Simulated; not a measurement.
# NiO2Ag2, revPBE0: a self-consistent calculation at fixed positions

Program: an electronic-structure code (development build), plane waves with its own PAW datasets. The cell matches entry 1509682 of the Crystallography Open Database, at 1.026 times its volume per atom.

## Input

Lengths are in Å, energies in eV and positions fractional. Keys for the starting density, mixing and convergence are left out.

```yaml
crystal:
  lattice:
    - [2.54626158, 1.47007168, 0.0]
    - [2.54626158, -1.47007168, 0.0]
    - [1.69751444, 0.0, -8.10009544]
  atoms:
    - { symbol: Ni, position: [0.0, 0.0, 0.0], spin: 2.0 }
    - { symbol: O, position: [0.3894, 0.3894, 0.8733], spin: 0.0 }
    - { symbol: O, position: [0.6106, 0.6106, 0.1267], spin: 0.0 }
    - { symbol: Ag, position: [0.7911, 0.7911, 0.64113], spin: 0.0 }
    - { symbol: Ag, position: [0.2089, 0.2089, 0.35887], spin: 0.0 }
kpoints:
  mp_grid: { grid: [7, 7, 3], shift: [0, 0, 0] }
magnetization:
  spin_polarized: true
scf:
  occupations: { method: cold, width: 0.0156 }
hamiltonian:
  pseudopotentials: { kind: paw }
  xc: revpbe0
basis:
  ecutwfc: 420
```

## Result

- Free energy: -22169.3845 eV per cell, -4433.8769 eV per atom (its zero depends on the PAW datasets)
- Energy extrapolated to zero smearing: -22169.3845 eV per cell
- Valence electrons: 68
- k-points at the start of the run: 44
- Spin: collinear
- Total spin moment of the cell: about 1.2 μB

Electrons near each atom are the smooth valence density's integral over a sphere (radii in Å: Ni 1.38, O 0.95, Ag 1.40). The spheres may overlap, only waves up to 11 Å⁻¹ are summed, and the values aren't ionic charges. The spin moments are the program's own, from other spheres that don't overlap.

| Atom | Electrons | Spin moment, μB |
|---|---|---|
| Ni 1 | 18.17 | 1.13 |
| O 2 | 5.66 | -0.04 |
| O 3 | 5.66 | -0.04 |
| Ag 4 | 18.00 | 0.01 |
| Ag 5 | 18.00 | 0.01 |

Long-wave Fourier components of the smooth valence density, as the integral over the cell of the density times exp(-iG·r), in electrons:

| h k l | d, Å | Re | Im |
|---|---|---|---|
| 0 0 1 | 8.100 | 2.70 | 0.00 |
| 0 0 2 | 4.050 | 8.93 | 0.00 |
| 0 0 3 | 2.700 | 27.2 | 0.00 |
| 1 1 1 | 2.532 | 11.4 | 0.00 |
| 0 1 0 | 2.532 | 11.9 | 0.00 |
| 1 0 0 | 2.532 | 11.9 | 0.00 |
| 1 1 0 | 2.492 | -5.30 | 0.00 |
| 0 1 1 | 2.492 | -8.18 | 0.00 |
| 1 0 1 | 2.492 | -8.18 | 0.00 |
| 1 1 2 | 2.348 | 18.0 | 0.00 |
| 0 1 -1 | 2.348 | 16.4 | 0.00 |
| 1 0 -1 | 2.348 | 16.4 | 0.00 |
| 1 1 -1 | 2.256 | 35.4 | 0.00 |
| 0 1 2 | 2.255 | 33.6 | 0.00 |

This state isn't known to be the ground state.
